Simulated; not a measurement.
# Fe2F6Rb2, PBE +U: a self-consistent calculation at fixed positions

Program: an electronic-structure code (development build), plane waves with its own PAW datasets. The cell is a known structure type with other elements put in, at an estimated volume. It was generated, and needn't be a real material.

## Input

Lengths are in Å, energies in eV and positions fractional. Keys for the starting density, mixing and convergence are left out.

```yaml
crystal:
  lattice:
    - [4.18925017, 0.0, 0.0]
    - [0.0, 4.18925017, 0.0]
    - [0.0, 0.0, 8.37850034]
  symmetry: { detect: false, time_reversal: true }
  atoms:
    - { symbol: Fe, position: [0.0, 0.0, 0.0], spin: 4.0 }
    - { symbol: Fe, position: [0.0, 0.0, 0.5], spin: -4.0 }
    - { symbol: F, position: [0.5, 0.0, 0.0] }
    - { symbol: F, position: [0.5, 0.0, 0.5] }
    - { symbol: F, position: [0.0, 0.5, 0.0] }
    - { symbol: F, position: [0.0, 0.5, 0.5] }
    - { symbol: F, position: [0.0, 0.0, 0.25] }
    - { symbol: F, position: [0.0, 0.0, 0.75] }
    - { symbol: Rb, position: [0.5, 0.5, 0.25] }
    - { symbol: Rb, position: [0.5, 0.5, 0.75] }
kpoints:
  mp_grid: { grid: [4, 4, 2], shift: [0.5, 0.5, 0.5] }
magnetization:
  spin_polarized: true
scf:
  occupations: { method: gaussian, width: 0.0342 }
hamiltonian:
  pseudopotentials: { kind: paw }
  xc: pbe
  hubbard:
    projectors: all-electron-ortho-atomic
    sites: [{ species: Fe, l: d, u_eff: 3.3 }]
basis:
  ecutwfc: 420
```

## Result

- Free energy: -20350.9861 eV per cell, -2035.0986 eV per atom (its zero depends on the PAW datasets)
- Energy extrapolated to zero smearing: -20350.9861 eV per cell
- Valence electrons: 92
- k-points at the start of the run: 16
- Spin: collinear
- Total spin moment of the cell: about 0.0 μB

Electrons near each atom are the smooth valence density's integral over a sphere (radii in Å: Fe 1.40, F 0.96, Rb 1.40). The spheres may overlap, only waves up to 11 Å⁻¹ are summed, and the values aren't ionic charges. The spin moments are the program's own, from other spheres that don't overlap.

| Atom | Electrons | Spin moment, μB |
|---|---|---|
| Fe 1 | 15.26 | 3.47 |
| Fe 2 | 15.26 | -3.47 |
| F 3 | 6.72 | 0.06 |
| F 4 | 6.72 | -0.06 |
| F 5 | 6.72 | 0.06 |
| F 6 | 6.72 | -0.05 |
| F 7 | 6.72 | -0.01 |
| F 8 | 6.72 | -0.01 |
| Rb 9 | 7.47 | 0.00 |
| Rb 10 | 7.47 | 0.00 |

Long-wave Fourier components of the smooth valence density, as its integral over the cell times exp(-iG·r), in electrons:

| h k l | d, Å | Re | Im |
|---|---|---|---|
| 0 0 1 | 8.379 | -0.02 | 0.00 |
| 0 0 2 | 4.189 | 26.8 | 0.00 |
| 0 1 0 | 4.189 | 26.8 | 0.00 |
| 1 0 0 | 4.189 | 26.9 | 0.00 |
| 0 1 1 | 3.747 | 0.03 | 0.00 |
| 0 1 -1 | 3.747 | 0.03 | 0.00 |
| 1 0 1 | 3.747 | -0.06 | 0.00 |
| 1 0 -1 | 3.747 | 0.03 | 0.00 |
| 0 1 2 | 2.962 | 19.6 | 0.00 |
| 0 1 -2 | 2.962 | 19.6 | 0.00 |
| 1 0 2 | 2.962 | 19.8 | 0.00 |
| 1 0 -2 | 2.962 | 19.6 | 0.00 |
| 1 1 0 | 2.962 | 19.7 | 0.00 |
| 1 -1 0 | 2.962 | 19.6 | 0.00 |

This state isn't known to be the ground state.
